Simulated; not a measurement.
# Co3B2Ce, PBE +U: a self-consistent calculation at fixed positions

Program: an electronic-structure code (development build), plane waves with its own PAW datasets. The cell matches entry 1510931 of the Crystallography Open Database, at 0.986 times its volume per atom.

## Input

Lengths are in Å, energies in eV and positions fractional. Keys for the starting density, mixing and convergence are left out.

```yaml
crystal:
  lattice:
    - [5.03732443, 0.0, 0.0]
    - [-2.51866221, 4.36244637, 0.0]
    - [0.0, 0.0, 3.02378811]
  atoms:
    - { symbol: Co, position: [0.5, 0.0, 0.5], spin: 3.0 }
    - { symbol: Co, position: [0.5, 0.5, 0.5], spin: -3.0 }
    - { symbol: Co, position: [0.0, 0.5, 0.5], spin: 3.0 }
    - { symbol: B, position: [0.3333, 0.6667, 0.0] }
    - { symbol: B, position: [0.6666, 0.3333, 0.0] }
    - { symbol: Ce, position: [0.0, 0.0, 0.0], spin: -1.0 }
kpoints:
  mp_grid: { grid: [4, 4, 6], shift: [0.0, 0.0, 0.5] }
magnetization:
  spin_polarized: true
scf:
  occupations: { method: fermi_dirac }
hamiltonian:
  pseudopotentials: { kind: paw }
  xc: pbe
  hubbard:
    projectors: all-electron-ortho-atomic
    sites:
      - { species: Ce, l: f, u: 3.2, j: 0.92 }
      - { species: Co, l: d, u: 5.8, j: 0.44 }
basis:
  ecutwfc: 420
```

## Result

- Free energy: -22256.7560 eV per cell, -3709.4593 eV per atom (its zero depends on the PAW datasets)
- Energy extrapolated to zero smearing: -22256.7102 eV per cell
- Valence electrons: 69
- k-points at the start of the run: 30
- Spin: collinear
- Total spin moment of the cell: about 0.0 μB

Electrons near each atom are the smooth valence density's integral over a sphere (radii in Å: Co 1.39, B 1.15, Ce 1.40). The spheres may overlap, only waves up to 11 Å⁻¹ are summed, and the values aren't ionic charges. The spin moments are the program's own, from other spheres that don't overlap.

| Atom | Electrons | Spin moment, μB |
|---|---|---|
| Co 1 | 17.36 | 1.41 |
| Co 2 | 17.33 | -1.56 |
| Co 3 | 17.36 | 1.41 |
| B 4 | 3.00 | -0.04 |
| B 5 | 3.00 | -0.04 |
| Ce 6 | 9.51 | -0.86 |

Long-wave Fourier components of the smooth valence density, as its integral over the cell times exp(-iG·r), in electrons:

| h k l | d, Å | Re | Im |
|---|---|---|---|
| 1 0 0 | 4.362 | -9.23 | 0.00 |
| 1 -1 0 | 4.362 | -9.28 | 0.00 |
| 0 1 0 | 4.362 | -9.23 | 0.00 |
| 0 0 1 | 3.024 | -30.5 | 0.00 |
| 2 -1 0 | 2.519 | -6.33 | 0.00 |
| 1 1 0 | 2.519 | -6.31 | 0.00 |
| 1 -2 0 | 2.519 | -6.33 | 0.00 |
| 1 0 1 | 2.485 | 13.3 | 0.00 |
| 1 0 -1 | 2.485 | 13.3 | 0.00 |
| 1 -1 1 | 2.485 | 13.4 | 0.00 |
| 1 -1 -1 | 2.485 | 13.4 | 0.00 |
| 0 1 1 | 2.485 | 13.3 | 0.00 |
| 0 1 -1 | 2.485 | 13.3 | 0.00 |
| 2 0 0 | 2.181 | 32.2 | 0.00 |

This state isn't known to be the ground state. An open f shell has many self-consistent states, and a run often ends in a higher one.
